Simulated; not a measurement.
# Te2Sn2U2, PBE: a self-consistent calculation at fixed positions

Program: an electronic-structure code (development build), plane waves with its own PAW datasets. The cell matches entry 1537527 of the Crystallography Open Database, at 1.037 times its volume per atom.

## Input

Lengths are in Å, energies in eV and positions fractional. Keys for the starting density, mixing and convergence are left out.

```yaml
crystal:
  lattice:
    - [4.311436, 0.0, 0.0]
    - [0.0, 4.311436, 0.0]
    - [0.0, 0.0, 9.242421]
  atoms:
    - { symbol: Te, position: [0.0, 0.5, 0.6287] }
    - { symbol: Te, position: [0.5, 0.0, 0.3713] }
    - { symbol: Sn, position: [0.0, 0.0, 0.0] }
    - { symbol: Sn, position: [0.5, 0.5, 0.0] }
    - { symbol: U, position: [0.0, 0.5, 0.2734] }
    - { symbol: U, position: [0.5, 0.0, 0.7266] }
kpoints:
  mp_grid: { grid: [4, 4, 2], shift: [0.5, 0.5, 0.0] }
magnetization:
  spin_polarized: false
scf:
  occupations: { method: fermi_dirac }
  lower_state_search: "off"
hamiltonian:
  pseudopotentials: { kind: paw }
  xc: pbe
basis:
  ecutwfc: 420
```

## Result

- Free energy: -54191.3558 eV per cell, -9031.8926 eV per atom (its zero depends on the PAW datasets)
- Energy extrapolated to zero smearing: -54190.9668 eV per cell
- Valence electrons: 88
- k-points at the start of the run: 6
- Spin: not polarised

Electrons near each atom are the smooth valence density's integral over a sphere (radii in Å: Te 1.40, Sn 1.40, U 1.40). The spheres may overlap, only waves up to 11 Å⁻¹ are summed, and the values aren't ionic charges.

| Atom | Electrons |
|---|---|
| Te 1 | 14.20 |
| Te 2 | 14.20 |
| Sn 3 | 12.31 |
| Sn 4 | 12.31 |
| U 5 | 10.81 |
| U 6 | 10.81 |

Long-wave Fourier components of the smooth valence density, as the integral over the cell of the density times exp(-iG·r), in electrons:

| h k l | d, Å | Re | Im |
|---|---|---|---|
| 0 0 1 | 9.242 | 1.86 | 0.00 |
| 0 0 2 | 4.621 | 3.05 | 0.00 |
| 0 1 1 | 3.907 | 0.00 | -1.21 |
| 0 1 -1 | 3.907 | 0.00 | 1.21 |
| 1 0 1 | 3.907 | 0.00 | 1.21 |
| 1 0 -1 | 3.907 | 0.00 | -1.21 |
| 0 1 2 | 3.152 | 0.00 | 16.3 |
| 0 1 -2 | 3.152 | 0.00 | -16.3 |
| 1 0 2 | 3.152 | 0.00 | -16.3 |
| 1 0 -2 | 3.152 | 0.00 | 16.3 |
| 0 0 3 | 3.081 | 35.8 | 0.00 |
| 1 1 0 | 3.049 | -13.5 | 0.00 |
| 1 -1 0 | 3.049 | -13.5 | 0.00 |
| 1 1 1 | 2.895 | 29.9 | 0.00 |

This state isn't known to be the ground state.
